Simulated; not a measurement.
# Dy2Ba4, PBE +U: a self-consistent calculation at fixed positions

Program: an electronic-structure code (development build), plane waves with its own PAW datasets. The cell is a known structure type with other elements put in, at an estimated volume. It was generated, and needn't be a real material.

## Input

Lengths are in Å, energies in eV and positions fractional. Keys for the starting density, mixing and convergence are left out.

```yaml
crystal:
  lattice:
    - [0.0, 4.35151796, 0.0]
    - [8.70303593, 0.0, 0.0]
    - [2.17575949, 2.17575949, -7.74146524]
  atoms:
    - { symbol: Dy, position: [0.0, 0.0, 0.0], spin: 5.0 }
    - { symbol: Dy, position: [0.0, 0.5, 0.0], spin: 5.0 }
    - { symbol: Ba, position: [0.37, 0.185, 0.26] }
    - { symbol: Ba, position: [0.37, 0.685, 0.26] }
    - { symbol: Ba, position: [0.63, 0.315, 0.74] }
    - { symbol: Ba, position: [0.63, 0.815, 0.74] }
kpoints:
  mp_grid: { grid: [4, 2, 3], shift: [0.5, 0.5, 0.5] }
magnetization:
  spin_polarized: true
scf:
  occupations: { method: fermi_dirac }
hamiltonian:
  pseudopotentials: { kind: paw }
  xc: pbe
  hubbard:
    projectors: all-electron-ortho-atomic
    sites: [{ species: Dy, l: f, u: 3.05, j: 0.73 }]
basis:
  ecutwfc: 420
```

## Result

- Free energy: -45008.5024 eV per cell, -7501.4171 eV per atom (its zero depends on the PAW datasets)
- Energy extrapolated to zero smearing: -45008.3046 eV per cell
- Valence electrons: 80
- k-points at the start of the run: 12
- Spin: collinear
- Total spin moment of the cell: about 9.6 μB

Electrons near each atom are the smooth valence density's integral over a sphere (radii in Å: Dy 1.40, Ba 1.40). The spheres may overlap, only waves up to 11 Å⁻¹ are summed, and the values aren't ionic charges. The spin moments are the program's own, from other spheres that don't overlap.

| Atom | Electrons | Spin moment, μB |
|---|---|---|
| Dy 1 | 17.91 | 4.31 |
| Dy 2 | 17.91 | 4.31 |
| Ba 3 | 7.39 | 0.06 |
| Ba 4 | 7.39 | 0.06 |
| Ba 5 | 7.39 | 0.06 |
| Ba 6 | 7.39 | 0.06 |

Long-wave Fourier components of the smooth valence density, as its integral over the cell times exp(-iG·r), in electrons:

| h k l | d, Å | Re | Im |
|---|---|---|---|
| 0 0 1 | 7.742 | 34.7 | 0.00 |
| 0 2 1 | 4.189 | 15.8 | 0.00 |
| 1 0 0 | 4.189 | 15.8 | 0.00 |
| 1 0 1 | 4.189 | 15.8 | 0.00 |
| 0 2 0 | 4.189 | 15.8 | 0.00 |
| 0 0 2 | 3.871 | 9.87 | 0.00 |
| 0 2 2 | 3.327 | 39.4 | 0.00 |
| 1 0 2 | 3.327 | 39.4 | 0.00 |
| 1 0 -1 | 3.327 | 39.4 | 0.00 |
| 0 2 -1 | 3.327 | 39.4 | 0.00 |
| 1 -2 0 | 3.077 | 39.8 | 0.00 |
| 1 2 1 | 3.077 | 39.8 | 0.00 |
| 1 2 2 | 2.859 | 23.5 | 0.00 |
| 1 -2 -1 | 2.859 | 23.5 | 0.00 |

This state isn't known to be the ground state. An open f shell has many self-consistent states, and a run often ends in a higher one.
